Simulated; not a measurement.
# LaBi2F4I, a composed functional: a self-consistent calculation at fixed positions

Program: an electronic-structure code (development build), plane waves with its own PAW datasets. The cell is a known structure type with other elements put in, at an estimated volume. It was generated, and needn't be a real material.

## Input

Lengths are in Å, energies in eV and positions fractional. Keys for the starting density, mixing and convergence are left out.

```yaml
crystal:
  lattice:
    - [4.169661, 0.0, 0.0]
    - [0.0, 4.169661, 0.0]
    - [0.0, 0.0, 10.063045]
  atoms:
    - { symbol: La, position: [0.0, 0.0, 0.0] }
    - { symbol: Bi, position: [0.5, 0.5, 0.7344] }
    - { symbol: Bi, position: [0.5, 0.5, 0.2656] }
    - { symbol: F, position: [0.5, 0.0, 0.847] }
    - { symbol: F, position: [0.0, 0.5, 0.847] }
    - { symbol: F, position: [0.5, 0.0, 0.153] }
    - { symbol: F, position: [0.0, 0.5, 0.153] }
    - { symbol: I, position: [0.0, 0.0, 0.5] }
kpoints:
  mp_grid: { grid: [3, 3, 1], shift: [0, 0, 0] }
magnetization:
  spin_polarized: false
scf:
  occupations: { method: fermi_dirac }
hamiltonian:
  pseudopotentials: { kind: paw }
  xc:
    exchange: pbe
    correlation: pbe
    exx: { coeff: 0.24, omega: 0.273 }
basis:
  ecutwfc: 420
```

## Result

The hybrid ran on the mesh above. Its free energy and density were then corrected to a 4×4×2 mesh, by adding the change that a PBE run showed between the two meshes.

- Free energy: -41806.4307 eV per cell, -5225.8038 eV per atom (its zero depends on the PAW datasets)
- Valence electrons: 86
- k-points at the start of the run: 3
- Spin: not polarised

Electrons near each atom are the smooth valence density's integral over a sphere (radii in Å: La 1.40, Bi 1.40, F 0.96, I 1.40). The spheres may overlap, only waves up to 11 Å⁻¹ are summed, and the values aren't ionic charges.

| Atom | Electrons |
|---|---|
| La 1 | 7.99 |
| Bi 2 | 12.62 |
| Bi 3 | 12.62 |
| F 4 | 6.75 |
| F 5 | 6.75 |
| F 6 | 6.75 |
| F 7 | 6.75 |
| I 8 | 15.01 |

Long-wave Fourier components of the smooth valence density, as its integral over the cell times exp(-iG·r), in electrons:

| h k l | d, Å | Re | Im |
|---|---|---|---|
| 0 0 1 | 10.063 | 6.51 | 0.00 |
| 0 0 2 | 5.032 | -10.1 | 0.00 |
| 0 1 0 | 4.170 | -2.11 | 0.00 |
| 1 0 0 | 4.170 | -2.11 | 0.00 |
| 0 1 1 | 3.852 | -4.82 | 0.00 |
| 0 1 -1 | 3.852 | -4.82 | 0.00 |
| 1 0 1 | 3.852 | -4.82 | 0.00 |
| 1 0 -1 | 3.852 | -4.82 | 0.00 |
| 0 0 3 | 3.354 | -23.4 | 0.00 |
| 0 1 2 | 3.211 | 31.4 | 0.00 |
| 0 1 -2 | 3.211 | 31.4 | 0.00 |
| 1 0 2 | 3.211 | 31.4 | 0.00 |
| 1 0 -2 | 3.211 | 31.4 | 0.00 |
| 1 1 0 | 2.948 | 7.59 | 0.00 |

This state isn't known to be the ground state.
